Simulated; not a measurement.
# Ge4TbBi2I, a composed functional: a self-consistent calculation at fixed positions

Program: an electronic-structure code (development build), plane waves with its own PAW datasets. The cell is a known structure type with other elements put in, at an estimated volume. It was generated, and needn't be a real material.

## Input

Lengths are in Å, energies in eV and positions fractional. Keys for the starting density, mixing and convergence are left out.

```yaml
crystal:
  lattice:
    - [4.260015, 0.0, 0.0]
    - [0.0, 4.260015, 0.0]
    - [0.0, 0.0, 10.420892]
  atoms:
    - { symbol: Ge, position: [0.5, 0.0, 0.855] }
    - { symbol: Ge, position: [0.0, 0.5, 0.855] }
    - { symbol: Ge, position: [0.5, 0.0, 0.145] }
    - { symbol: Ge, position: [0.0, 0.5, 0.145] }
    - { symbol: Tb, position: [0.0, 0.0, 0.0] }
    - { symbol: Bi, position: [0.5, 0.5, 0.7403] }
    - { symbol: Bi, position: [0.5, 0.5, 0.2597] }
    - { symbol: I, position: [0.0, 0.0, 0.5] }
kpoints:
  mp_grid: { grid: [4, 4, 2], shift: [0.0, 0.0, 0.0] }
magnetization:
  spin_polarized: false
scf:
  occupations: { method: fermi_dirac }
  lower_state_search: standard
hamiltonian:
  pseudopotentials: { kind: paw }
  xc: { exchange: r2scan, correlation: pbesol }
basis:
  ecutwfc: 500
```

## Result

- Free energy: -59576.2769 eV per cell, -7447.0346 eV per atom (its zero depends on the PAW datasets)
- Energy extrapolated to zero smearing: -59576.1934 eV per cell
- Valence electrons: 122
- k-points at the start of the run: 20 (the crystal's symmetry wasn't imposed)
- Spin: not polarised

Electrons near each atom are the smooth valence density's integral over a sphere (radii in Å: Ge 1.40, Tb 1.40, Bi 1.40, I 1.40). The spheres may overlap, only waves up to 11 Å⁻¹ are summed, and the values aren't ionic charges.

| Atom | Electrons |
|---|---|
| Ge 1 | 13.47 |
| Ge 2 | 13.47 |
| Ge 3 | 13.47 |
| Ge 4 | 13.47 |
| Tb 5 | 17.62 |
| Bi 6 | 13.22 |
| Bi 7 | 13.22 |
| I 8 | 15.11 |

Long-wave Fourier components of the smooth valence density, as its integral over the cell times exp(-iG·r), in electrons:

| h k l | d, Å | Re | Im |
|---|---|---|---|
| 0 0 1 | 10.421 | 33.0 | 0.00 |
| 0 0 2 | 5.210 | -5.34 | 0.00 |
| 0 1 0 | 4.260 | 6.45 | 0.00 |
| 1 0 0 | 4.260 | 6.45 | 0.00 |
| 0 1 1 | 3.943 | 2.81 | 0.00 |
| 0 1 -1 | 3.943 | 2.81 | 0.00 |
| 1 0 1 | 3.943 | 2.81 | 0.00 |
| 1 0 -1 | 3.943 | 2.81 | 0.00 |
| 0 0 3 | 3.474 | -33.7 | 0.00 |
| 0 1 2 | 3.298 | 40.6 | 0.00 |
| 0 1 -2 | 3.298 | 40.6 | 0.00 |
| 1 0 2 | 3.298 | 40.6 | 0.00 |
| 1 0 -2 | 3.298 | 40.6 | 0.00 |
| 1 1 0 | 3.012 | -1.40 | 0.00 |

This state isn't known to be the ground state.
